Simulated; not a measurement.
# Sr2F4Fe, PBE with spin-orbit coupling: a self-consistent calculation at fixed positions

Program: an electronic-structure code (development build), plane waves with its own PAW datasets. The cell is a known structure type with other elements put in, at an estimated volume. It was generated, and needn't be a real material.

## Input

Lengths are in Å, energies in eV and positions fractional. Keys for the starting density, mixing and convergence are left out.

```yaml
crystal:
  lattice:
    - [0.0, 3.86491321, 0.0]
    - [3.86491321, 0.0, 0.0]
    - [1.9324571, 1.9324571, -6.24262615]
  atoms:
    - { symbol: Sr, position: [0.3538, 0.3538, 0.2924] }
    - { symbol: Sr, position: [0.6462, 0.6462, 0.7076] }
    - { symbol: F, position: [0.0, 0.5, 0.0] }
    - { symbol: F, position: [0.5, 0.0, 0.0] }
    - { symbol: Fe, position: [0.0, 0.0, 0.0], spin: 4, spin_axis: [0.0, 1.0, 0.0] }
    - { symbol: F, position: [0.1546, 0.1546, 0.6908] }
    - { symbol: F, position: [0.8454, 0.8454, 0.3092] }
kpoints:
  mp_grid: { grid: [5, 5, 3], shift: [0.0, 0.0, 0.5] }
magnetization:
  noncollinear: true
  spin_orbit: true
scf:
  occupations: { method: fermi_dirac }
hamiltonian:
  pseudopotentials: { kind: paw_fr }
  xc: pbe
basis:
  ecutwfc: 420
```

## Result

- Free energy: -14806.9797 eV per cell, -2115.2828 eV per atom (its zero depends on the PAW datasets)
- Energy extrapolated to zero smearing: -14806.9097 eV per cell
- Valence electrons: 64
- k-points at the start of the run: 38
- Spin: spinor wavefunctions
- Total spin moment of the cell: about (0.0, 2.1, 0.0) μB

Electrons near each atom are the smooth valence density's integral over a sphere (radii in Å: Sr 1.40, F 0.96, Fe 1.40). The spheres may overlap, only waves up to 11 Å⁻¹ are summed, and the values aren't ionic charges. The spin moments are the program's own, under a smooth weight round each atom that overlaps its neighbours', so an atom can show some of a neighbour's spin and they needn't add up to the total.

| Atom | Electrons | Spin moment (x, y, z), μB |
|---|---|---|
| Sr 1 | 8.12 | 0.00, -0.14, 0.00 |
| Sr 2 | 8.12 | 0.00, -0.14, 0.00 |
| F 3 | 6.81 | 0.00, 0.34, 0.00 |
| F 4 | 6.81 | 0.00, 0.34, 0.00 |
| Fe 5 | 16.75 | 0.00, 2.86, 0.00 |
| F 6 | 6.75 | 0.00, 0.11, 0.00 |
| F 7 | 6.75 | 0.00, 0.11, 0.00 |

Long-wave Fourier components of the smooth valence density, as its integral over the cell times exp(-iG·r), in electrons:

| h k l | d, Å | Re | Im |
|---|---|---|---|
| 0 0 1 | 6.243 | 18.7 | 0.00 |
| 0 1 0 | 3.692 | 12.5 | 0.00 |
| 0 1 1 | 3.692 | 12.5 | 0.00 |
| 1 0 0 | 3.692 | 12.5 | 0.00 |
| 1 0 1 | 3.692 | 12.5 | 0.00 |
| 0 0 2 | 3.121 | 6.40 | 0.00 |
| 0 1 2 | 2.832 | 8.84 | 0.00 |
| 0 1 -1 | 2.832 | 8.84 | 0.00 |
| 1 0 2 | 2.832 | 8.84 | 0.00 |
| 1 0 -1 | 2.832 | 8.84 | 0.00 |
| 1 -1 0 | 2.733 | 19.1 | 0.00 |
| 1 1 1 | 2.733 | 19.1 | 0.00 |
| 1 1 2 | 2.503 | -4.87 | 0.00 |
| 1 -1 1 | 2.503 | -4.87 | 0.00 |

This state isn't known to be the ground state.
